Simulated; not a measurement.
# Fe2Cu2Li2O8, PBE +U: a self-consistent calculation at fixed positions

Program: an electronic-structure code (development build), plane waves with its own PAW datasets. The cell is a known structure type with other elements put in, at an estimated volume. It was generated, and needn't be a real material.

## Input

Lengths are in Å, energies in eV and positions fractional. Keys for the starting density, mixing and convergence are left out.

```yaml
crystal:
  lattice:
    - [0.0, 5.70631925, 0.0]
    - [5.55113826, 0.0, 0.0]
    - [2.77556962, 2.85315913, -4.29692666]
  atoms:
    - { symbol: Fe, position: [0.637, 0.387, 0.226], spin: -4.0 }
    - { symbol: Fe, position: [0.363, 0.613, 0.774], spin: -4.0 }
    - { symbol: Cu, position: [0.0, 0.0, 0.0], spin: 1.0 }
    - { symbol: Cu, position: [0.5, 0.0, 0.0], spin: 1.0 }
    - { symbol: Li, position: [0.0, 0.0, 0.5] }
    - { symbol: Li, position: [0.0, 0.5, 0.5] }
    - { symbol: O, position: [0.285, 0.275, 0.45] }
    - { symbol: O, position: [0.765, 0.275, 0.45] }
    - { symbol: O, position: [0.715, 0.725, 0.55] }
    - { symbol: O, position: [0.235, 0.725, 0.55] }
    - { symbol: O, position: [0.25, 0.23, 0.0] }
    - { symbol: O, position: [0.25, 0.77, 0.0] }
    - { symbol: O, position: [0.75, 0.23, 0.0] }
    - { symbol: O, position: [0.75, 0.77, 0.0] }
kpoints:
  mp_grid: { grid: [4, 4, 4], shift: [0.0, 0.0, 0.0] }
magnetization:
  spin_polarized: true
scf:
  occupations: { method: gaussian, width: 0.0245 }
hamiltonian:
  pseudopotentials: { kind: paw }
  xc: pbe
  hubbard:
    projectors: all-electron-ortho-atomic
    sites: [{ species: Cu, l: d, u_eff: 6.66 }]
basis:
  ecutwfc: 420
```

## Result

- Free energy: -27152.6061 eV per cell, -1939.4719 eV per atom (its zero depends on the PAW datasets)
- Energy extrapolated to zero smearing: -27152.6051 eV per cell
- Valence electrons: 124
- k-points at the start of the run: 36 (the crystal's symmetry wasn't imposed)
- Spin: collinear
- Total spin moment of the cell: about -4.0 μB

Electrons near each atom are the smooth valence density's integral over a sphere (radii in Å: Fe 1.40, Cu 1.40, Li 1.40, O 0.95). The spheres may overlap, only waves up to 11 Å⁻¹ are summed, and the values aren't ionic charges. The spin moments are the program's own, from other spheres that don't overlap.

| Atom | Electrons | Spin moment, μB |
|---|---|---|
| Fe 1 | 17.81 | -1.83 |
| Fe 2 | 17.81 | -1.83 |
| Cu 3 | 19.29 | 0.51 |
| Cu 4 | 19.29 | 0.51 |
| Li 5 | 3.44 | -0.01 |
| Li 6 | 3.44 | -0.01 |
| O 7 | 5.66 | -0.14 |
| O 8 | 5.66 | -0.14 |
| O 9 | 5.66 | -0.14 |
| O 10 | 5.66 | -0.14 |
| O 11 | 5.71 | 0.01 |
| O 12 | 5.71 | 0.01 |
| O 13 | 5.71 | 0.01 |
| O 14 | 5.71 | 0.01 |

Long-wave Fourier components of the smooth valence density, as its integral over the cell times exp(-iG·r), in electrons:

| h k l | d, Å | Re | Im |
|---|---|---|---|
| 1 0 0 | 4.754 | -14.3 | 0.00 |
| 1 0 1 | 4.754 | 14.3 | 0.00 |
| 0 1 1 | 4.663 | 12.3 | 0.00 |
| 0 1 0 | 4.663 | 12.3 | 0.00 |
| 0 0 1 | 4.297 | 33.1 | 0.00 |
| 1 -1 -1 | 2.920 | 22.0 | 0.00 |
| 1 1 2 | 2.920 | -22.0 | 0.00 |
| 1 1 0 | 2.920 | 22.0 | 0.00 |
| 1 -1 1 | 2.920 | -22.0 | 0.00 |
| 2 0 1 | 2.853 | 2.82 | 0.00 |
| 0 2 1 | 2.776 | 46.0 | 0.00 |
| 1 0 -1 | 2.560 | -19.7 | 0.00 |
| 1 0 2 | 2.560 | 19.7 | 0.00 |
| 0 1 2 | 2.546 | 46.6 | 0.00 |

This state isn't known to be the ground state.
